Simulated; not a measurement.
# SiCl4, PBE: a self-consistent calculation at fixed positions

Program: an electronic-structure code (development build), plane waves with its own PAW datasets. The system is an isolated atom, molecule or cluster in a periodic box.

## Input

Lengths are in Å, energies in eV and positions fractional. Keys for the starting density, mixing and convergence are left out.

```yaml
crystal:
  lattice:
    - [10.04044, 0.0, 0.0]
    - [0.0, 10.04044, 0.0]
    - [0.0, 0.0, 10.04044]
  atoms:
    - { symbol: Si, position: [0.5, 0.5, 0.5] }
    - { symbol: Cl, position: [0.61796031, 0.61796031, 0.61796031] }
    - { symbol: Cl, position: [0.61796031, 0.38203969, 0.38203969] }
    - { symbol: Cl, position: [0.38203969, 0.61796031, 0.38203969] }
    - { symbol: Cl, position: [0.38203969, 0.38203969, 0.61796031] }
kpoints:
  mp_grid: { grid: [1, 1, 1], shift: [0.0, 0.0, 0.0] }
magnetization:
  spin_polarized: false
scf:
  occupations: { method: cold, width: 0.1624 }
  lower_state_search: "off"
hamiltonian:
  pseudopotentials: { kind: paw }
  xc: pbe
basis:
  ecutwfc: 420
```

## Result

- Free energy: -4960.0251 eV per cell, -992.0050 eV per atom (its zero depends on the PAW datasets)
- Energy extrapolated to zero smearing: -4960.0251 eV per cell
- Valence electrons: 32
- k-points at the start of the run: 1
- Spin: not polarised

Electrons near each atom are the smooth valence density's integral over a sphere (radii in Å: Si 1.40, Cl 1.28). The spheres may overlap, only waves up to 11 Å⁻¹ are summed, and the values aren't ionic charges.

| Atom | Electrons |
|---|---|
| Si 1 | 4.34 |
| Cl 2 | 6.27 |
| Cl 3 | 6.27 |
| Cl 4 | 6.27 |
| Cl 5 | 6.27 |

Long-wave Fourier components of the smooth valence density, as its integral over the cell times exp(-iG·r), in electrons:

| h k l | d, Å | Re | Im |
|---|---|---|---|
| 0 0 1 | 10.040 | -22.9 | 0.00 |
| 0 1 0 | 10.040 | -22.9 | 0.00 |
| 1 0 0 | 10.040 | -22.9 | 0.00 |
| 0 1 1 | 7.100 | 16.4 | 0.00 |
| 0 1 -1 | 7.100 | 16.4 | 0.00 |
| 1 0 1 | 7.100 | 16.4 | 0.00 |
| 1 0 -1 | 7.100 | 16.4 | 0.00 |
| 1 1 0 | 7.100 | 16.4 | 0.00 |
| 1 -1 0 | 7.100 | 16.4 | 0.00 |
| 1 1 1 | 5.797 | -11.9 | -7.05 |
| 1 1 -1 | 5.797 | -11.9 | 7.05 |
| 1 -1 1 | 5.797 | -11.9 | 7.05 |
| 1 -1 -1 | 5.797 | -11.9 | -7.05 |
| 0 0 2 | 5.020 | 4.34 | 0.00 |

This state isn't known to be the ground state.
